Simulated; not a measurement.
# Ca2Cs2O8, PBE: a self-consistent calculation at fixed positions

Program: an electronic-structure code (development build), plane waves with its own PAW datasets. The cell is disordered. It was generated, and needn't be a real material.

## Input

Lengths are in Å, energies in eV and positions fractional. Keys for the starting density, mixing and convergence are left out.

```yaml
crystal:
  lattice:
    - [5.919128, -0.526722, -0.676757]
    - [0.096945, 5.544745, -1.158843]
    - [1.053177, 0.036662, 6.915623]
  atoms:
    - { symbol: Ca, position: [0.272079, 0.72896, 0.211024] }
    - { symbol: Ca, position: [0.491307, 0.263606, 0.958038] }
    - { symbol: Cs, position: [0.879216, 0.765932, 0.842192] }
    - { symbol: Cs, position: [0.896424, 0.271266, 0.335205] }
    - { symbol: O, position: [0.421846, 0.152518, 0.28426] }
    - { symbol: O, position: [0.667096, 0.624742, 0.180754] }
    - { symbol: O, position: [0.106051, 0.934545, 0.521873] }
    - { symbol: O, position: [0.342932, 0.612811, 0.662333] }
    - { symbol: O, position: [0.374169, 0.826275, 0.889602] }
    - { symbol: O, position: [0.113983, 0.306188, 0.707706] }
    - { symbol: O, position: [0.333462, 0.961922, 0.683448] }
    - { symbol: O, position: [0.796689, 0.806023, 0.442139] }
kpoints:
  mp_grid: { grid: [3, 3, 3], shift: [0.0, 0.5, 0.0] }
magnetization:
  spin_polarized: false
scf:
  occupations: { method: fermi_dirac }
  lower_state_search: "off"
hamiltonian:
  pseudopotentials: { kind: paw }
  xc: pbe
basis:
  ecutwfc: 420
```

## Result

- Free energy: -19497.4198 eV per cell, -1624.7850 eV per atom (its zero depends on the PAW datasets)
- Energy extrapolated to zero smearing: -19497.2519 eV per cell
- Valence electrons: 86
- k-points at the start of the run: 14
- Spin: not polarised

Electrons near each atom are the smooth valence density's integral over a sphere (radii in Å: Ca 1.40, Cs 1.40, O 0.95). The spheres may overlap, only waves up to 11 Å⁻¹ are summed, and the values aren't ionic charges.

| Atom | Electrons |
|---|---|
| Ca 1 | 8.38 |
| Ca 2 | 8.35 |
| Cs 3 | 6.72 |
| Cs 4 | 6.72 |
| O 5 | 5.39 |
| O 6 | 5.41 |
| O 7 | 5.31 |
| O 8 | 5.21 |
| O 9 | 5.41 |
| O 10 | 5.27 |
| O 11 | 5.29 |
| O 12 | 5.24 |

Long-wave Fourier components of the smooth valence density, as its integral over the cell times exp(-iG·r), in electrons:

| h k l | d, Å | Re | Im |
|---|---|---|---|
| 0 0 1 | 6.859 | -1.88 | 0.65 |
| 1 0 0 | 5.972 | -6.77 | -13.0 |
| 0 1 0 | 5.553 | 6.14 | 11.3 |
| 0 1 -1 | 4.792 | -4.49 | -4.19 |
| 1 0 1 | 4.569 | -3.83 | 4.06 |
| 1 0 -1 | 4.442 | -24.6 | -1.31 |
| 1 -1 0 | 4.150 | -0.52 | -7.88 |
| 1 1 0 | 3.988 | 1.44 | -5.30 |
| 0 1 1 | 3.958 | -7.39 | 1.59 |
| 1 -1 1 | 3.840 | -7.79 | -3.96 |
| 1 1 -1 | 3.643 | -0.56 | 7.04 |
| 0 0 2 | 3.430 | -11.4 | 1.83 |
| 1 -1 -1 | 3.318 | -0.57 | -5.86 |
| 1 1 1 | 3.281 | -0.42 | 0.58 |

This state isn't known to be the ground state.
